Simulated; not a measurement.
# LaSb, r2SCAN: a self-consistent calculation at fixed positions

Program: an electronic-structure code (development build), plane waves with its own PAW datasets. The cell is a known structure type with other elements put in, at an estimated volume. It was generated, and needn't be a real material.

## Input

Lengths are in Å, energies in eV and positions fractional. Keys for the starting density, mixing and convergence are left out.

```yaml
crystal:
  lattice:
    - [0.0, 3.154283, 3.154283]
    - [3.154283, 0.0, 3.154283]
    - [3.154283, 3.154283, 0.0]
  atoms:
    - { symbol: La, position: [0.0, 0.0, 0.0] }
    - { symbol: Sb, position: [0.5, 0.5, 0.5] }
kpoints:
  mp_grid: { grid: [5, 5, 5], shift: [0.0, 0.0, 0.0] }
magnetization:
  spin_polarized: false
scf:
  occupations: { method: fermi_dirac, width: 0.0205 }
  lower_state_search: "off"
hamiltonian:
  pseudopotentials: { kind: paw }
  xc: r2scan
basis:
  ecutwfc: 500
```

## Result

- Free energy: -12766.6632 eV per cell, -6383.3316 eV per atom (its zero depends on the PAW datasets)
- Energy extrapolated to zero smearing: -12766.6625 eV per cell
- Valence electrons: 26
- k-points at the start of the run: 10
- Spin: not polarised

Electrons near each atom are the smooth valence density's integral over a sphere (radii in Å: La 1.40, Sb 1.40). The spheres may overlap, only waves up to 11 Å⁻¹ are summed, and the values aren't ionic charges.

| Atom | Electrons |
|---|---|
| La 1 | 8.23 |
| Sb 2 | 13.39 |

Long-wave Fourier components of the smooth valence density, as its integral over the cell times exp(-iG·r), in electrons:

| h k l | d, Å | Re | Im |
|---|---|---|---|
| 0 0 1 | 3.642 | -5.09 | 0.00 |
| 0 1 0 | 3.642 | -5.09 | 0.00 |
| 1 0 0 | 3.642 | -5.09 | 0.00 |
| 1 1 1 | 3.642 | -5.09 | 0.00 |
| 0 1 1 | 3.154 | 13.6 | 0.00 |
| 1 0 1 | 3.154 | 13.6 | 0.00 |
| 1 1 0 | 3.154 | 13.6 | 0.00 |
| 0 1 -1 | 2.230 | 8.64 | 0.00 |
| 1 0 -1 | 2.230 | 8.64 | 0.00 |
| 1 1 2 | 2.230 | 8.64 | 0.00 |
| 1 2 1 | 2.230 | 8.64 | 0.00 |
| 1 -1 0 | 2.230 | 8.64 | 0.00 |
| 2 1 1 | 2.230 | 8.64 | 0.00 |
| 0 1 2 | 1.902 | -4.24 | 0.00 |

This state isn't known to be the ground state.
